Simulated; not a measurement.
# Co7F6, r2SCAN: a self-consistent calculation at fixed positions

Program: an electronic-structure code (development build), plane waves with its own PAW datasets. The cell is a known structure type with other elements put in, at an estimated volume. It was generated, and needn't be a real material.

## Input

Lengths are in Å, energies in eV and positions fractional. Keys for the starting density, mixing and convergence are left out.

```yaml
crystal:
  lattice:
    - [2.246076, 3.890314, 0.0]
    - [-2.246076, 3.890314, 0.0]
    - [0.0, -2.593543, 8.054488]
  atoms:
    - { symbol: Co, position: [0.0895, 0.0895, 0.7686] }
    - { symbol: Co, position: [0.5896, 0.0895, 0.7686] }
    - { symbol: Co, position: [0.0895, 0.5896, 0.7686] }
    - { symbol: Co, position: [0.4104, 0.9105, 0.2314] }
    - { symbol: Co, position: [0.9105, 0.9105, 0.2314] }
    - { symbol: Co, position: [0.9105, 0.4104, 0.2314] }
    - { symbol: F, position: [0.1655, 0.1655, 0.4965] }
    - { symbol: F, position: [0.8345, 0.8345, 0.5035] }
    - { symbol: Co, position: [0.0, 0.0, 0.0] }
    - { symbol: F, position: [0.4518, 0.4518, 0.3554] }
    - { symbol: F, position: [0.5482, 0.5482, 0.6446] }
    - { symbol: F, position: [0.3483, 0.3483, 0.0449] }
    - { symbol: F, position: [0.6517, 0.6517, 0.9551] }
kpoints:
  mp_grid: { grid: [5, 5, 3], shift: [0.0, 0.0, 0.0] }
magnetization:
  spin_polarized: false
scf:
  occupations: { method: fermi_dirac, width: 0.0251 }
  lower_state_search: "off"
hamiltonian:
  pseudopotentials: { kind: paw }
  xc: r2scan
basis:
  ecutwfc: 500
```

## Result

- Free energy: -40757.0564 eV per cell, -3135.1582 eV per atom (its zero depends on the PAW datasets)
- Energy extrapolated to zero smearing: -40757.0045 eV per cell
- Valence electrons: 161
- k-points at the start of the run: 24
- Spin: not polarised

Electrons near each atom are the smooth valence density's integral over a sphere (radii in Å: Co 1.39, F 0.96). The spheres may overlap, only waves up to 11 Å⁻¹ are summed, and the values aren't ionic charges.

| Atom | Electrons |
|---|---|
| Co 1 | 16.70 |
| Co 2 | 16.70 |
| Co 3 | 16.70 |
| Co 4 | 16.70 |
| Co 5 | 16.70 |
| Co 6 | 16.70 |
| F 7 | 6.60 |
| F 8 | 6.60 |
| Co 9 | 16.91 |
| F 10 | 6.58 |
| F 11 | 6.58 |
| F 12 | 6.63 |
| F 13 | 6.63 |

Long-wave Fourier components of the smooth valence density, as its integral over the cell times exp(-iG·r), in electrons:

| h k l | d, Å | Re | Im |
|---|---|---|---|
| 0 0 1 | 8.055 | 18.5 | 0.00 |
| 0 0 2 | 4.027 | -48.3 | 0.00 |
| 0 1 0 | 3.841 | 25.1 | 0.00 |
| 1 0 0 | 3.841 | 25.1 | 0.00 |
| 1 1 -1 | 3.841 | 25.1 | 0.00 |
| 0 1 -1 | 3.703 | 2.15 | 0.00 |
| 1 0 -1 | 3.703 | 2.15 | 0.00 |
| 1 1 0 | 3.703 | 2.15 | 0.00 |
| 0 1 1 | 3.271 | 18.7 | 0.00 |
| 1 0 1 | 3.271 | 18.7 | 0.00 |
| 1 1 -2 | 3.271 | 18.7 | 0.00 |
| 0 1 -2 | 3.030 | -7.39 | 0.00 |
| 1 0 -2 | 3.030 | -7.39 | 0.00 |
| 1 1 1 | 3.030 | -7.39 | 0.00 |

This state isn't known to be the ground state.
